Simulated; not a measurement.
# Se6Sn2Pt4, r2SCAN: a self-consistent calculation at fixed positions

Program: an electronic-structure code (development build), plane waves with its own PAW datasets. The cell is a known structure type with other elements put in, then strained and with its atoms displaced. It was generated, and needn't be a real material.

## Input

Lengths are in Å, energies in eV and positions fractional. Keys for the starting density, mixing and convergence are left out.

```yaml
crystal:
  lattice:
    - [3.521937, 6.085902, 0.004426]
    - [3.519627, -6.084566, 0.000559]
    - [2.302669, -0.001667, -6.626496]
  atoms:
    - { symbol: Se, position: [0.764003, 0.250297, 0.023751] }
    - { symbol: Se, position: [0.23624, 0.761208, 0.514543] }
    - { symbol: Sn, position: [0.459119, 0.277328, 0.883194] }
    - { symbol: Sn, position: [0.288199, 0.470477, 0.385069] }
    - { symbol: Se, position: [0.046995, 0.891631, 0.011538] }
    - { symbol: Se, position: [0.897171, 0.054516, 0.511814] }
    - { symbol: Pt, position: [0.785587, 0.943331, 0.894058] }
    - { symbol: Pt, position: [0.959262, 0.786783, 0.37719] }
    - { symbol: Pt, position: [0.623116, 0.110332, 0.397762] }
    - { symbol: Pt, position: [0.107825, 0.62449, 0.898185] }
    - { symbol: Se, position: [0.402076, 0.567854, 0.00436] }
    - { symbol: Se, position: [0.594229, 0.416522, 0.489952] }
kpoints:
  mp_grid: { grid: [3, 3, 3], shift: [0.0, 0.0, 0.5] }
magnetization:
  spin_polarized: false
scf:
  occupations: { method: fermi_dirac, width: 0.0127 }
  lower_state_search: "off"
hamiltonian:
  pseudopotentials: { kind: paw }
  xc: r2scan
basis:
  ecutwfc: 500
```

## Result

- Free energy: -95093.2173 eV per cell, -7924.4348 eV per atom (its zero depends on the PAW datasets)
- Energy extrapolated to zero smearing: -95093.2153 eV per cell
- Valence electrons: 196
- k-points at the start of the run: 14
- Spin: not polarised

Electrons near each atom are the smooth valence density's integral over a sphere (radii in Å: Se 1.40, Sn 1.40, Pt 1.40). The spheres may overlap, only waves up to 11 Å⁻¹ are summed, and the values aren't ionic charges.

| Atom | Electrons |
|---|---|
| Se 1 | 15.24 |
| Se 2 | 15.29 |
| Sn 3 | 12.30 |
| Sn 4 | 12.31 |
| Se 5 | 15.47 |
| Se 6 | 15.25 |
| Pt 7 | 17.10 |
| Pt 8 | 17.16 |
| Pt 9 | 17.14 |
| Pt 10 | 17.14 |
| Se 11 | 15.27 |
| Se 12 | 15.28 |

Long-wave Fourier components of the smooth valence density, as its integral over the cell times exp(-iG·r), in electrons:

| h k l | d, Å | Re | Im |
|---|---|---|---|
| 0 0 1 | 6.628 | 0.98 | -3.34 |
| 1 -1 0 | 6.085 | -4.62 | -2.51 |
| 1 0 0 | 5.839 | 9.55 | 10.1 |
| 0 1 0 | 5.836 | 5.87 | 10.9 |
| 0 1 1 | 5.181 | -7.99 | 2.09 |
| 1 0 1 | 5.181 | 9.40 | -1.07 |
| 1 -1 -1 | 4.484 | 5.81 | 5.94 |
| 1 -1 1 | 4.481 | -1.12 | 6.96 |
| 1 0 -1 | 3.865 | 3.18 | -2.32 |
| 0 1 -1 | 3.864 | -4.03 | 1.24 |
| 2 -1 0 | 3.465 | -0.61 | -1.10 |
| 1 -2 0 | 3.463 | -1.59 | -1.13 |
| 1 1 1 | 3.462 | -1.77 | 0.02 |
| 1 1 0 | 3.326 | 62.7 | 73.1 |

This state isn't known to be the ground state.
